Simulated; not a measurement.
# La2Co2AlC, PBE: a self-consistent calculation at fixed positions

Program: an electronic-structure code (development build), plane waves with its own PAW datasets. The cell is strained, with displaced atoms. It was generated, and needn't be a real material.

## Input

Lengths are in Å, energies in eV and positions fractional. Keys for the starting density, mixing and convergence are left out.

```yaml
crystal:
  lattice:
    - [-2.096303, 3.079821, 4.569827]
    - [4.168436, -0.001616, -0.010038]
    - [2.093942, 3.071418, -4.565261]
  atoms:
    - { symbol: La, position: [0.205188, 0.666943, 0.832265] }
    - { symbol: La, position: [0.817093, 0.328865, 0.207436] }
    - { symbol: Co, position: [0.289688, 0.028138, 0.288157] }
    - { symbol: Co, position: [0.695383, 0.003314, 0.701887] }
    - { symbol: Al, position: [0.502165, 0.480551, 0.485895] }
    - { symbol: C, position: [0.991747, 0.033432, 0.996001] }
kpoints:
  mp_grid: { grid: [4, 5, 4], shift: [0.0, 0.0, 0.0] }
magnetization:
  spin_polarized: false
scf:
  occupations: { method: fermi_dirac }
  lower_state_search: "off"
hamiltonian:
  pseudopotentials: { kind: paw }
  xc: pbe
basis:
  ecutwfc: 420
```

## Result

- Free energy: -23542.6881 eV per cell, -3923.7814 eV per atom (its zero depends on the PAW datasets)
- Energy extrapolated to zero smearing: -23542.6145 eV per cell
- Valence electrons: 63
- k-points at the start of the run: 42
- Spin: not polarised

Electrons near each atom are the smooth valence density's integral over a sphere (radii in Å: La 1.40, Co 1.39, Al 1.40, C 1.06). The spheres may overlap, only waves up to 11 Å⁻¹ are summed, and the values aren't ionic charges.

| Atom | Electrons |
|---|---|
| La 1 | 8.26 |
| La 2 | 8.23 |
| Co 3 | 17.16 |
| Co 4 | 17.10 |
| Al 5 | 2.37 |
| C 6 | 3.90 |

Long-wave Fourier components of the smooth valence density, as its integral over the cell times exp(-iG·r), in electrons:

| h k l | d, Å | Re | Im |
|---|---|---|---|
| 1 0 0 | 5.104 | -2.20 | -0.58 |
| 0 0 1 | 5.097 | -0.91 | -1.05 |
| 1 0 -1 | 4.562 | 24.5 | -0.17 |
| 1 -1 -1 | 3.798 | 26.9 | 4.08 |
| 0 1 0 | 3.785 | 24.1 | -3.61 |
| 1 -1 0 | 3.452 | -12.1 | 0.53 |
| 0 1 1 | 3.450 | -15.6 | 1.43 |
| 1 0 1 | 3.076 | -10.3 | -3.08 |
| 2 -1 -1 | 2.759 | 2.41 | -0.57 |
| 1 -1 -2 | 2.756 | 0.28 | 0.61 |
| 1 1 0 | 2.747 | -1.90 | -0.07 |
| 0 1 -1 | 2.747 | 2.05 | 0.70 |
| 2 0 -1 | 2.728 | -11.7 | -0.19 |
| 1 0 -2 | 2.725 | -9.95 | -0.93 |

This state isn't known to be the ground state.
